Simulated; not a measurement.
# Na6O5Sb, PBE: a self-consistent calculation at fixed positions

Program: an electronic-structure code (development build), plane waves with its own PAW datasets. The cell is disordered. It was generated, and needn't be a real material.

## Input

Lengths are in Å, energies in eV and positions fractional. Keys for the starting density, mixing and convergence are left out.

```yaml
crystal:
  lattice:
    - [5.863028, -0.512372, -0.64414]
    - [0.393748, 5.317021, -0.260191]
    - [0.684926, -0.028538, 5.614908]
  atoms:
    - { symbol: Na, position: [0.829734, 0.15897, 0.262298] }
    - { symbol: Na, position: [0.417747, 0.966453, 0.477676] }
    - { symbol: Na, position: [0.181204, 0.854286, 0.03984] }
    - { symbol: Na, position: [0.735117, 0.580304, 0.583202] }
    - { symbol: O, position: [0.044834, 0.424895, 0.046207] }
    - { symbol: O, position: [0.530903, 0.284194, 0.047708] }
    - { symbol: O, position: [0.522268, 0.921209, 0.860152] }
    - { symbol: O, position: [0.082465, 0.756984, 0.521294] }
    - { symbol: O, position: [0.581542, 0.217924, 0.762493] }
    - { symbol: Na, position: [0.306282, 0.457624, 0.339807] }
    - { symbol: Na, position: [0.722126, 0.657594, 0.085647] }
    - { symbol: Sb, position: [0.909018, 0.065454, 0.722988] }
kpoints:
  mp_grid: { grid: [3, 4, 3], shift: [0.0, 0.5, 0.0] }
magnetization:
  spin_polarized: false
scf:
  occupations: { method: fermi_dirac }
  lower_state_search: "off"
hamiltonian:
  pseudopotentials: { kind: paw }
  xc: pbe
basis:
  ecutwfc: 420
```

## Result

- Free energy: -18231.1387 eV per cell, -1519.2616 eV per atom (its zero depends on the PAW datasets)
- Energy extrapolated to zero smearing: -18231.0450 eV per cell
- Valence electrons: 99
- k-points at the start of the run: 18
- Spin: not polarised

Electrons near each atom are the smooth valence density's integral over a sphere (radii in Å: Na 1.40, O 0.95, Sb 1.40). The spheres may overlap, only waves up to 11 Å⁻¹ are summed, and the values aren't ionic charges.

| Atom | Electrons |
|---|---|
| Na 1 | 8.58 |
| Na 2 | 8.49 |
| Na 3 | 8.42 |
| Na 4 | 8.44 |
| O 5 | 5.48 |
| O 6 | 5.50 |
| O 7 | 5.49 |
| O 8 | 5.55 |
| O 9 | 5.53 |
| Na 10 | 8.46 |
| Na 11 | 8.53 |
| Sb 12 | 13.14 |

Long-wave Fourier components of the smooth valence density, as its integral over the cell times exp(-iG·r), in electrons:

| h k l | d, Å | Re | Im |
|---|---|---|---|
| 1 0 0 | 5.920 | 0.71 | 11.1 |
| 0 0 1 | 5.651 | 2.19 | 1.72 |
| 0 1 0 | 5.332 | 9.01 | -0.38 |
| 1 0 1 | 4.112 | -9.79 | 2.29 |
| 1 0 -1 | 4.063 | 10.2 | 1.54 |
| 1 -1 0 | 3.977 | -6.46 | -3.13 |
| 0 1 -1 | 3.967 | -1.15 | -17.1 |
| 1 1 0 | 3.948 | 8.37 | 2.49 |
| 0 1 1 | 3.795 | -2.37 | 11.9 |
| 1 -1 1 | 3.317 | 3.17 | -1.27 |
| 1 1 -1 | 3.275 | -2.82 | -2.29 |
| 1 1 1 | 3.199 | 1.29 | 0.12 |
| 1 -1 -1 | 3.191 | -4.69 | -1.96 |
| 2 0 0 | 2.960 | -1.99 | 2.30 |

This state isn't known to be the ground state.
